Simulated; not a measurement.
# Ba2Ir2In8, PBE: a self-consistent calculation at fixed positions

Program: an electronic-structure code (development build), plane waves with its own PAW datasets. The cell is strained, with displaced atoms. It was generated, and needn't be a real material.

## Input

Lengths are in Å, energies in eV and positions fractional. Keys for the starting density, mixing and convergence are left out.

```yaml
crystal:
  lattice:
    - [8.667584, 0.116789, 0.174549]
    - [0.059405, 4.263147, -0.081576]
    - [0.159692, -0.146724, 7.938717]
  atoms:
    - { symbol: Ba, position: [0.233908, 0.00891, 0.633895] }
    - { symbol: Ba, position: [0.750356, 0.98515, 0.399981] }
    - { symbol: Ir, position: [0.249366, 0.963951, 0.18825] }
    - { symbol: Ir, position: [0.7592, 0.979499, 0.828205] }
    - { symbol: In, position: [0.077785, 0.525183, 0.301775] }
    - { symbol: In, position: [0.433569, 0.49889, 0.283314] }
    - { symbol: In, position: [0.564327, 0.520585, 0.694072] }
    - { symbol: In, position: [0.924662, 0.530038, 0.717294] }
    - { symbol: In, position: [0.258633, 0.528271, 0.942049] }
    - { symbol: In, position: [0.750538, 0.509189, 0.065291] }
    - { symbol: In, position: [0.989187, 0.991858, 0.000983] }
    - { symbol: In, position: [0.515366, 0.990704, 0.988751] }
kpoints:
  mp_grid: { grid: [2, 4, 3], shift: [0.0, 0.5, 0.5] }
magnetization:
  spin_polarized: false
scf:
  occupations: { method: fermi_dirac }
  lower_state_search: "off"
hamiltonian:
  pseudopotentials: { kind: paw }
  xc: pbe
basis:
  ecutwfc: 420
```

## Result

- Free energy: -80554.7887 eV per cell, -6712.8991 eV per atom (its zero depends on the PAW datasets)
- Energy extrapolated to zero smearing: -80554.7202 eV per cell
- Valence electrons: 158
- k-points at the start of the run: 12
- Spin: not polarised

Electrons near each atom are the smooth valence density's integral over a sphere (radii in Å: Ba 1.40, Ir 1.40, In 1.40). The spheres may overlap, only waves up to 11 Å⁻¹ are summed, and the values aren't ionic charges.

| Atom | Electrons |
|---|---|
| Ba 1 | 7.43 |
| Ba 2 | 7.42 |
| Ir 3 | 16.03 |
| Ir 4 | 16.27 |
| In 5 | 11.54 |
| In 6 | 11.52 |
| In 7 | 11.49 |
| In 8 | 11.65 |
| In 9 | 11.60 |
| In 10 | 11.60 |
| In 11 | 11.69 |
| In 12 | 11.73 |

Long-wave Fourier components of the smooth valence density, as its integral over the cell times exp(-iG·r), in electrons:

| h k l | d, Å | Re | Im |
|---|---|---|---|
| 1 0 0 | 8.660 | 0.57 | 1.69 |
| 0 0 1 | 7.929 | 33.9 | 0.80 |
| 1 0 1 | 5.971 | -27.2 | 2.91 |
| 1 0 -1 | 5.732 | 26.8 | 1.11 |
| 2 0 0 | 4.330 | -13.2 | 0.84 |
| 0 1 0 | 4.260 | -1.54 | 12.6 |
| 0 0 2 | 3.965 | -14.7 | 1.71 |
| 2 0 1 | 3.868 | -10.6 | 4.72 |
| 1 1 0 | 3.866 | 3.33 | 3.52 |
| 0 1 -1 | 3.814 | 14.3 | 1.72 |
| 1 -1 0 | 3.780 | 1.60 | 0.13 |
| 2 0 -1 | 3.736 | -5.88 | 2.28 |
| 0 1 1 | 3.694 | 13.7 | 4.89 |
| 1 0 2 | 3.662 | -7.53 | 6.87 |

This state isn't known to be the ground state.
